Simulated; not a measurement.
# V2F6, LDA: a self-consistent calculation at fixed positions

Program: an electronic-structure code (development build), plane waves with its own PAW datasets. The cell is a known structure type with other elements put in, at an estimated volume. It was generated, and needn't be a real material.

## Input

Lengths are in Å, energies in eV and positions fractional. Keys for the starting density, mixing and convergence are left out.

```yaml
crystal:
  lattice:
    - [4.69765593, 0.0, 0.0]
    - [-2.34882796, 4.06829217, 0.0]
    - [0.0, -2.71219142, 4.45515191]
  atoms:
    - { symbol: V, position: [0.0, 0.0, 0.0], spin: 2, spin_axis: [-0.77106, 0.60572, -0.19637] }
    - { symbol: V, position: [0.5, 0.0, 0.5], spin: 2, spin_axis: [0.22766, -0.26997, 0.93557] }
    - { symbol: F, position: [0.909, 0.5, 0.75] }
    - { symbol: F, position: [0.25, 0.159, 0.75] }
    - { symbol: F, position: [0.591, 0.841, 0.75] }
    - { symbol: F, position: [0.091, 0.5, 0.25] }
    - { symbol: F, position: [0.75, 0.841, 0.25] }
    - { symbol: F, position: [0.409, 0.159, 0.25] }
kpoints:
  mp_grid: { grid: [5, 5, 4], shift: [0.0, 0.0, 0.5] }
magnetization:
  noncollinear: true
  spin_orbit: false
scf:
  occupations: { method: fermi_dirac }
hamiltonian:
  pseudopotentials: { kind: paw }
  xc: lda
basis:
  ecutwfc: 420
```

## Result

- Free energy: -10489.3897 eV per cell, -1311.1737 eV per atom (its zero depends on the PAW datasets)
- Energy extrapolated to zero smearing: -10489.3032 eV per cell
- Valence electrons: 68
- k-points at the start of the run: 30
- Spin: spinor wavefunctions
- Total spin moment of the cell: about (-2.2, 1.4, 3.0) μB

Electrons near each atom are the smooth valence density's integral over a sphere (radii in Å: V 1.40, F 0.96). The spheres may overlap, only waves up to 11 Å⁻¹ are summed, and the values aren't ionic charges. The spin moments are the program's own, under a smooth weight round each atom that overlaps its neighbours', so an atom can show some of a neighbour's spin and they needn't add up to the total.

| Atom | Electrons | Spin moment (x, y, z), μB |
|---|---|---|
| V 1 | 13.30 | -0.94, 0.58, 1.28 |
| V 2 | 13.30 | -0.94, 0.58, 1.28 |
| F 3 | 6.74 | -0.14, 0.08, 0.18 |
| F 4 | 6.74 | -0.14, 0.08, 0.18 |
| F 5 | 6.74 | -0.14, 0.08, 0.18 |
| F 6 | 6.74 | -0.14, 0.08, 0.18 |
| F 7 | 6.74 | -0.14, 0.08, 0.18 |
| F 8 | 6.74 | -0.14, 0.08, 0.18 |

Long-wave Fourier components of the smooth valence density, as its integral over the cell times exp(-iG·r), in electrons:

| h k l | d, Å | Re | Im |
|---|---|---|---|
| 0 1 0 | 3.475 | 18.9 | 0.00 |
| 1 -1 1 | 3.475 | 18.9 | 0.00 |
| 1 0 -1 | 3.475 | 18.9 | 0.00 |
| 0 1 -2 | 2.582 | 13.9 | 0.00 |
| 1 0 1 | 2.582 | 13.9 | 0.00 |
| 1 -1 -1 | 2.582 | 13.9 | 0.00 |
| 1 -2 1 | 2.349 | -0.23 | 0.00 |
| 1 1 -1 | 2.349 | -0.23 | 0.00 |
| 2 -1 0 | 2.349 | -0.23 | 0.00 |
| 0 0 2 | 2.228 | -13.6 | 0.00 |
| 1 -2 0 | 2.078 | 21.4 | 0.00 |
| 2 -1 -1 | 2.078 | -21.4 | 0.00 |
| 1 1 0 | 2.078 | -21.4 | 0.00 |
| 1 1 -2 | 2.078 | 21.4 | 0.00 |

This state isn't known to be the ground state.
